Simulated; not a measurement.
# SrSb2O6, r2SCAN: a self-consistent calculation at fixed positions

Program: an electronic-structure code (development build), plane waves with its own PAW datasets. The cell is strained, with displaced atoms. It was generated, and needn't be a real material.

## Input

Lengths are in Å, energies in eV and positions fractional. Keys for the starting density, mixing and convergence are left out.

```yaml
crystal:
  lattice:
    - [2.666207, 4.46139, 0.037462]
    - [-2.654058, 4.454376, 0.0471]
    - [-0.009809, 0.049688, 5.446664]
  atoms:
    - { symbol: Sr, position: [0.996939, 0.998708, 0.006406] }
    - { symbol: Sb, position: [0.33254, 0.340571, 0.491619] }
    - { symbol: Sb, position: [0.670423, 0.667582, 0.488841] }
    - { symbol: O, position: [0.367518, 0.623055, 0.304407] }
    - { symbol: O, position: [0.01065, 0.374994, 0.295629] }
    - { symbol: O, position: [0.63961, 0.997511, 0.300744] }
    - { symbol: O, position: [0.992015, 0.618159, 0.683484] }
    - { symbol: O, position: [0.620757, 0.387628, 0.677111] }
    - { symbol: O, position: [0.370275, 0.022343, 0.712952] }
kpoints:
  mp_grid: { grid: [4, 4, 4], shift: [0.0, 0.0, 0.0] }
magnetization:
  spin_polarized: false
scf:
  occupations: { method: fermi_dirac }
  lower_state_search: "off"
hamiltonian:
  pseudopotentials: { kind: paw }
  xc: r2scan
basis:
  ecutwfc: 500
```

## Result

- Free energy: -19967.1179 eV per cell, -2218.5687 eV per atom (its zero depends on the PAW datasets)
- Energy extrapolated to zero smearing: -19967.1179 eV per cell
- Valence electrons: 76
- k-points at the start of the run: 36
- Spin: not polarised

Electrons near each atom are the smooth valence density's integral over a sphere (radii in Å: Sr 1.40, Sb 1.40, O 0.95). The spheres may overlap, only waves up to 11 Å⁻¹ are summed, and the values aren't ionic charges.

| Atom | Electrons |
|---|---|
| Sr 1 | 7.99 |
| Sb 2 | 14.37 |
| Sb 3 | 14.21 |
| O 4 | 5.90 |
| O 5 | 5.84 |
| O 6 | 5.84 |
| O 7 | 5.87 |
| O 8 | 5.90 |
| O 9 | 5.76 |

Long-wave Fourier components of the smooth valence density, as its integral over the cell times exp(-iG·r), in electrons:

| h k l | d, Å | Re | Im |
|---|---|---|---|
| 0 0 1 | 5.446 | -28.0 | -2.09 |
| 1 0 0 | 4.574 | -8.09 | 0.07 |
| 0 1 0 | 4.563 | -9.87 | -0.24 |
| 1 1 0 | 4.457 | -9.53 | 1.21 |
| 0 1 1 | 3.520 | 18.8 | 0.27 |
| 1 0 1 | 3.514 | 16.2 | -0.88 |
| 1 0 -1 | 3.491 | 15.7 | -0.37 |
| 1 1 1 | 3.481 | 16.5 | -1.47 |
| 0 1 -1 | 3.476 | 17.3 | -0.62 |
| 1 1 -1 | 3.418 | 14.4 | -0.53 |
| 0 0 2 | 2.723 | 0.70 | 0.72 |
| 1 -1 0 | 2.660 | 9.36 | 0.36 |
| 2 1 0 | 2.597 | 6.97 | -0.73 |
| 1 2 0 | 2.591 | 7.45 | 0.43 |

This state isn't known to be the ground state.
